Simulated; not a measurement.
# K2Cl2O4, r2SCAN: a self-consistent calculation at fixed positions

Program: an electronic-structure code (development build), plane waves with its own PAW datasets. The cell matches entry 2014618 of the Crystallography Open Database, at 0.962 times its volume per atom.

## Input

Lengths are in Å, energies in eV and positions fractional. Keys for the starting density, mixing and convergence are left out.

```yaml
crystal:
  lattice:
    - [3.03276021, 3.14884673, 0.0]
    - [3.03276021, -3.14884673, 0.0]
    - [0.0, 0.0, -7.28057903]
  atoms:
    - { symbol: K, position: [0.0, 0.0, 0.0] }
    - { symbol: K, position: [0.0, 0.0, 0.5] }
    - { symbol: Cl, position: [0.46861, 0.53139, 0.75] }
    - { symbol: Cl, position: [0.53139, 0.46861, 0.25] }
    - { symbol: O, position: [0.1184, 0.469, 0.75] }
    - { symbol: O, position: [0.8816, 0.531, 0.25] }
    - { symbol: O, position: [0.469, 0.1184, 0.25] }
    - { symbol: O, position: [0.531, 0.8816, 0.75] }
kpoints:
  mp_grid: { grid: [4, 4, 3], shift: [0.0, 0.0, 0.0] }
magnetization:
  spin_polarized: false
scf:
  occupations: { method: fermi_dirac }
  lower_state_search: "off"
hamiltonian:
  pseudopotentials: { kind: paw }
  xc: r2scan
basis:
  ecutwfc: 500
```

## Result

- Free energy: -7522.0405 eV per cell, -940.2551 eV per atom (its zero depends on the PAW datasets)
- Energy extrapolated to zero smearing: -7522.0405 eV per cell
- Valence electrons: 56
- k-points at the start of the run: 14
- Spin: not polarised

Electrons near each atom are the smooth valence density's integral over a sphere (radii in Å: K 1.40, Cl 1.28, O 0.95). The spheres may overlap, only waves up to 11 Å⁻¹ are summed, and the values aren't ionic charges.

| Atom | Electrons |
|---|---|
| K 1 | 7.84 |
| K 2 | 7.84 |
| Cl 3 | 7.58 |
| Cl 4 | 7.58 |
| O 5 | 5.83 |
| O 6 | 5.83 |
| O 7 | 5.83 |
| O 8 | 5.83 |

Long-wave Fourier components of the smooth valence density, as its integral over the cell times exp(-iG·r), in electrons:

| h k l | d, Å | Re | Im |
|---|---|---|---|
| 0 1 0 | 4.369 | 1.12 | 0.00 |
| 1 0 0 | 4.369 | 1.12 | 0.00 |
| 0 1 1 | 3.746 | -6.37 | 0.00 |
| 0 1 -1 | 3.746 | 6.37 | 0.00 |
| 1 0 1 | 3.746 | 6.37 | 0.00 |
| 1 0 -1 | 3.746 | -6.37 | 0.00 |
| 0 0 2 | 3.640 | -16.0 | 0.00 |
| 1 -1 0 | 3.149 | 6.19 | 0.00 |
| 1 1 0 | 3.033 | 1.42 | 0.00 |
| 1 -1 1 | 2.890 | -16.2 | 0.00 |
| 1 -1 -1 | 2.890 | 16.2 | 0.00 |
| 0 1 2 | 2.797 | 17.1 | 0.00 |
| 0 1 -2 | 2.797 | 17.1 | 0.00 |
| 1 0 2 | 2.797 | 17.1 | 0.00 |

This state isn't known to be the ground state.
